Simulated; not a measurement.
# CaMgC2O6, r2SCAN: a self-consistent calculation at fixed positions

Program: an electronic-structure code (development build), plane waves with its own PAW datasets. The cell matches entry 9001008 of the Crystallography Open Database, at 1.042 times its volume per atom.

## Input

Lengths are in Å, energies in eV and positions fractional. Keys for the starting density, mixing and convergence are left out.

```yaml
crystal:
  lattice:
    - [2.43621517, 1.40654695, 5.40671607]
    - [-2.43621517, 1.40654695, 5.40671607]
    - [0.0, -2.81310403, 5.40671607]
  atoms:
    - { symbol: Ca, position: [0.0, 0.0, 0.0] }
    - { symbol: Mg, position: [0.5, 0.5, 0.5] }
    - { symbol: C, position: [0.24293, 0.24293, 0.24293] }
    - { symbol: C, position: [0.75707, 0.75707, 0.75707] }
    - { symbol: O, position: [0.49182, 0.96052, 0.27942] }
    - { symbol: O, position: [0.27942, 0.49182, 0.96052] }
    - { symbol: O, position: [0.96052, 0.27942, 0.49182] }
    - { symbol: O, position: [0.50818, 0.03948, 0.72058] }
    - { symbol: O, position: [0.72058, 0.50818, 0.03948] }
    - { symbol: O, position: [0.03948, 0.72058, 0.50818] }
kpoints:
  mp_grid: { grid: [5, 5, 5], shift: [0.5, 0.5, 0.5] }
magnetization:
  spin_polarized: false
scf:
  occupations: { method: cold, width: 0.0332 }
  lower_state_search: "off"
hamiltonian:
  pseudopotentials: { kind: paw }
  xc: r2scan
basis:
  ecutwfc: 500
```

## Result

- Free energy: -7670.4941 eV per cell, -767.0494 eV per atom (its zero depends on the PAW datasets)
- Energy extrapolated to zero smearing: -7670.4941 eV per cell
- Valence electrons: 64
- k-points at the start of the run: 23
- Spin: not polarised

Electrons near each atom are the smooth valence density's integral over a sphere (radii in Å: Ca 1.40, Mg 1.40, C 1.06, O 0.95). The spheres may overlap, only waves up to 11 Å⁻¹ are summed, and the values aren't ionic charges.

| Atom | Electrons |
|---|---|
| Ca 1 | 8.42 |
| Mg 2 | 9.38 |
| C 3 | 5.74 |
| C 4 | 5.74 |
| O 5 | 5.99 |
| O 6 | 5.99 |
| O 7 | 5.99 |
| O 8 | 5.99 |
| O 9 | 5.99 |
| O 10 | 5.99 |

Long-wave Fourier components of the smooth valence density, as its integral over the cell times exp(-iG·r), in electrons:

| h k l | d, Å | Re | Im |
|---|---|---|---|
| 1 1 1 | 5.407 | -5.35 | 0.00 |
| 0 0 1 | 4.084 | -3.00 | 0.00 |
| 0 1 0 | 4.084 | -3.00 | 0.00 |
| 1 0 0 | 4.084 | -3.00 | 0.00 |
| 0 1 1 | 3.743 | 1.81 | 0.00 |
| 1 0 1 | 3.743 | 1.81 | 0.00 |
| 1 1 0 | 3.743 | 1.81 | 0.00 |
| 1 1 2 | 2.924 | 23.3 | 0.00 |
| 1 2 1 | 2.924 | 23.3 | 0.00 |
| 2 1 1 | 2.924 | 23.3 | 0.00 |
| 2 2 2 | 2.703 | -16.1 | 0.00 |
| 2 1 2 | 2.572 | 2.09 | 0.00 |
| 1 2 2 | 2.572 | 2.09 | 0.00 |
| 2 2 1 | 2.572 | 2.09 | 0.00 |

This state isn't known to be the ground state.
